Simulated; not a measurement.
# ErLiCs2F6, PBE +U: a self-consistent calculation at fixed positions

Program: an electronic-structure code (development build), plane waves with its own PAW datasets. The cell is a known structure type with other elements put in, at an estimated volume. It was generated, and needn't be a real material.

## Input

Lengths are in Å, energies in eV and positions fractional. Keys for the starting density, mixing and convergence are left out.

```yaml
crystal:
  lattice:
    - [0.0, 4.27688401, 4.27688401]
    - [4.27688401, 0.0, 4.27688401]
    - [4.27688401, 4.27688401, 0.0]
  atoms:
    - { symbol: Er, position: [0.0, 0.0, 0.0], spin: 3.0 }
    - { symbol: Li, position: [0.5, 0.5, 0.5] }
    - { symbol: Cs, position: [0.25, 0.25, 0.25] }
    - { symbol: Cs, position: [0.75, 0.75, 0.75] }
    - { symbol: F, position: [0.739660462, 0.260339538, 0.260339538] }
    - { symbol: F, position: [0.260339538, 0.739660462, 0.739660462] }
    - { symbol: F, position: [0.260339538, 0.739660462, 0.260339538] }
    - { symbol: F, position: [0.739660462, 0.260339538, 0.739660462] }
    - { symbol: F, position: [0.260339538, 0.260339538, 0.739660462] }
    - { symbol: F, position: [0.739660462, 0.739660462, 0.260339538] }
kpoints:
  mp_grid: { grid: [4, 4, 4], shift: [0.0, 0.0, 0.0] }
magnetization:
  spin_polarized: true
scf:
  occupations: { method: fermi_dirac, width: 0.0106 }
hamiltonian:
  pseudopotentials: { kind: paw }
  xc: pbe
  hubbard:
    projectors: all-electron-ortho-atomic
    sites: [{ species: Er, l: f, u_eff: 5.96 }]
basis:
  ecutwfc: 420
```

## Result

- Free energy: -28498.6151 eV per cell, -2849.8615 eV per atom (its zero depends on the PAW datasets)
- Energy extrapolated to zero smearing: -28498.6151 eV per cell
- Valence electrons: 85
- k-points at the start of the run: 36 (the crystal's symmetry wasn't imposed)
- Spin: collinear
- Total spin moment of the cell: about 3.0 μB

Electrons near each atom are the smooth valence density's integral over a sphere (radii in Å: Er 1.40, Li 1.40, Cs 1.40, F 0.96). The spheres may overlap, only waves up to 11 Å⁻¹ are summed, and the values aren't ionic charges. The spin moments are the program's own, from other spheres that don't overlap.

| Atom | Electrons | Spin moment, μB |
|---|---|---|
| Er 1 | 19.90 | 2.96 |
| Li 2 | 3.30 | 0.00 |
| Cs 3 | 6.75 | 0.00 |
| Cs 4 | 6.75 | 0.00 |
| F 5 | 6.72 | 0.00 |
| F 6 | 6.72 | 0.00 |
| F 7 | 6.72 | 0.00 |
| F 8 | 6.72 | 0.00 |
| F 9 | 6.72 | 0.00 |
| F 10 | 6.72 | 0.00 |

Eigenvalues of the Hubbard occupation matrices (spin up; spin down):

- Er 1 4f: 1.00 1.00 1.00 1.00 1.00 1.00 1.00; 0.01 0.01 0.01 1.00 1.00 1.00 1.00

Long-wave Fourier components of the smooth valence density, as its integral over the cell times exp(-iG·r), in electrons:

| h k l | d, Å | Re | Im |
|---|---|---|---|
| 0 0 1 | 4.939 | 13.2 | 0.00 |
| 0 1 0 | 4.939 | 13.2 | 0.00 |
| 1 0 0 | 4.939 | 13.2 | 0.00 |
| 1 1 1 | 4.939 | 13.2 | 0.00 |
| 0 1 1 | 4.277 | 21.9 | 0.00 |
| 1 0 1 | 4.277 | 21.9 | 0.00 |
| 1 1 0 | 4.277 | 21.9 | 0.00 |
| 0 1 -1 | 3.024 | 11.5 | 0.00 |
| 1 0 -1 | 3.024 | 11.5 | 0.00 |
| 1 1 2 | 3.024 | 11.5 | 0.00 |
| 1 2 1 | 3.024 | 11.5 | 0.00 |
| 1 -1 0 | 3.024 | 11.5 | 0.00 |
| 2 1 1 | 3.024 | 11.5 | 0.00 |
| 0 1 2 | 2.579 | 11.9 | 0.00 |

This state isn't known to be the ground state. An open f shell has many self-consistent states, and a run often ends in a higher one.
